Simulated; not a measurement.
# RuSrO2, r2SCAN +U with spin-orbit coupling: a self-consistent calculation at fixed positions

Program: an electronic-structure code (development build), plane waves with its own PAW datasets. The cell is a known structure type with other elements put in, then strained and with its atoms displaced. It was generated, and needn't be a real material.

## Input

Lengths are in Å, energies in eV and positions fractional. Keys for the starting density, mixing and convergence are left out.

```yaml
crystal:
  lattice:
    - [1.598932, 2.766971, 0.00218]
    - [-1.599855, 2.767504, 0.002887]
    - [-0.00098, -1.839492, 5.840561]
  atoms:
    - { symbol: Ru, position: [0.523342, 0.45808, 0.480182], spin: 2, spin_axis: [0.20581, 0.92932, -0.3066] }
    - { symbol: Sr, position: [0.943426, 0.998709, 0.011218] }
    - { symbol: O, position: [0.215711, 0.200033, 0.705481] }
    - { symbol: O, position: [0.68781, 0.804285, 0.299711] }
kpoints:
  mp_grid: { grid: [7, 7, 3], shift: [0.5, 0.5, 0.5] }
magnetization:
  noncollinear: true
  spin_orbit: true
scf:
  occupations: { method: fermi_dirac }
hamiltonian:
  pseudopotentials: { kind: paw_fr }
  xc: r2scan
  hubbard:
    projectors: all-electron-ortho-atomic
    sites: [{ species: Ru, l: d, u: 2.07, j: 0.66 }]
basis:
  ecutwfc: 500
```

## Result

- Free energy: -10571.3616 eV per cell, -2642.8404 eV per atom (its zero depends on the PAW datasets)
- Energy extrapolated to zero smearing: -10571.3608 eV per cell
- Valence electrons: 38
- k-points at the start of the run: 147
- Spin: spinor wavefunctions
- Total spin moment of the cell: about (0.1, 0.0, 0.1) μB

Electrons near each atom are the smooth valence density's integral over a sphere (radii in Å: Ru 1.40, Sr 1.40, O 0.95). The spheres may overlap, only waves up to 11 Å⁻¹ are summed, and the values aren't ionic charges. The spin moments are the program's own, under a smooth weight round each atom that overlaps its neighbours', so an atom can show some of a neighbour's spin and they needn't add up to the total.

| Atom | Electrons | Spin moment (x, y, z), μB |
|---|---|---|
| Ru 1 | 15.19 | 0.03, 0.03, 0.03 |
| Sr 2 | 8.25 | 0.00, 0.00, 0.00 |
| O 3 | 5.68 | 0.00, -0.01, 0.01 |
| O 4 | 5.79 | 0.01, 0.00, 0.01 |

Eigenvalues of the Hubbard occupation matrices (spin and orbital together):

- Ru 1 4d: 0.22 0.25 0.28 0.29 0.94 0.95 0.98 0.98 0.98 0.98

Long-wave Fourier components of the smooth valence density, as its integral over the cell times exp(-iG·r), in electrons:

| h k l | d, Å | Re | Im |
|---|---|---|---|
| 0 0 1 | 5.842 | -9.23 | -2.18 |
| 0 0 2 | 2.921 | 6.03 | 1.94 |
| 0 1 0 | 2.736 | -1.68 | -2.32 |
| 1 0 0 | 2.735 | -5.55 | 2.50 |
| 1 1 -1 | 2.733 | -4.65 | 1.97 |
| 1 1 0 | 2.640 | 4.51 | 0.12 |
| 0 1 -1 | 2.640 | 4.19 | 1.45 |
| 1 0 -1 | 2.640 | 4.50 | -3.08 |
| 0 1 1 | 2.343 | 16.1 | 2.42 |
| 1 0 1 | 2.341 | 17.4 | 2.80 |
| 1 1 -2 | 2.338 | 16.7 | 2.75 |
| 1 1 1 | 2.174 | -0.61 | 0.11 |
| 1 0 -2 | 2.172 | 0.24 | 5.31 |
| 0 1 -2 | 2.172 | -2.30 | 0.35 |

This state isn't known to be the ground state.
